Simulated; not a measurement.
# Sn2, r2SCAN: a self-consistent calculation at fixed positions

Program: an electronic-structure code (development build), plane waves with its own PAW datasets. The system is an isolated atom, molecule or cluster in a periodic box.

## Input

Lengths are in Å, energies in eV and positions fractional. Keys for the starting density, mixing and convergence are left out.

```yaml
crystal:
  lattice:
    - [12.6991, 0.0, 0.0]
    - [0.0, 11.43895, 0.0]
    - [0.0, 0.0, 10.886445]
  atoms:
    - { symbol: Sn, position: [0.74089, 0.150903, 0.381915] }
    - { symbol: Sn, position: [0.513948, 0.132604, 0.340638] }
kpoints:
  mp_grid: { grid: [1, 1, 1], shift: [0.0, 0.0, 0.0] }
magnetization:
  spin_polarized: false
scf:
  occupations: { method: fermi_dirac, width: 0.1055 }
  lower_state_search: "off"
hamiltonian:
  pseudopotentials: { kind: paw }
  xc: r2scan
basis:
  ecutwfc: 500
```

## Result

- Free energy: -12072.7625 eV per cell, -6036.3813 eV per atom (its zero depends on the PAW datasets)
- Energy extrapolated to zero smearing: -12072.5952 eV per cell
- Valence electrons: 28
- k-points at the start of the run: 1
- Spin: not polarised

Electrons near each atom are the smooth valence density's integral over a sphere (radii in Å: Sn 1.40). The spheres may overlap, only waves up to 11 Å⁻¹ are summed, and the values aren't ionic charges.

| Atom | Electrons |
|---|---|
| Sn 1 | 12.02 |
| Sn 2 | 12.02 |

Long-wave Fourier components of the smooth valence density, as its integral over the cell times exp(-iG·r), in electrons:

| h k l | d, Å | Re | Im |
|---|---|---|---|
| 1 0 0 | 12.699 | -14.1 | 14.6 |
| 0 1 0 | 11.439 | 16.8 | -20.7 |
| 0 0 1 | 10.886 | -17.0 | -20.2 |
| 1 1 0 | 8.499 | 2.21 | 18.3 |
| 1 -1 0 | 8.499 | -20.3 | -1.83 |
| 1 0 1 | 8.265 | 16.9 | 1.20 |
| 1 0 -1 | 8.265 | -2.16 | -21.2 |
| 0 1 1 | 7.886 | -25.0 | 0.47 |
| 0 1 -1 | 7.886 | 4.82 | 24.9 |
| 1 1 1 | 6.699 | 10.3 | -11.1 |
| 1 1 -1 | 6.699 | -16.4 | -10.7 |
| 1 -1 1 | 6.699 | 9.88 | 14.2 |
| 1 -1 -1 | 6.699 | 15.0 | -14.9 |
| 2 0 0 | 6.350 | -0.11 | -3.49 |

This state isn't known to be the ground state.
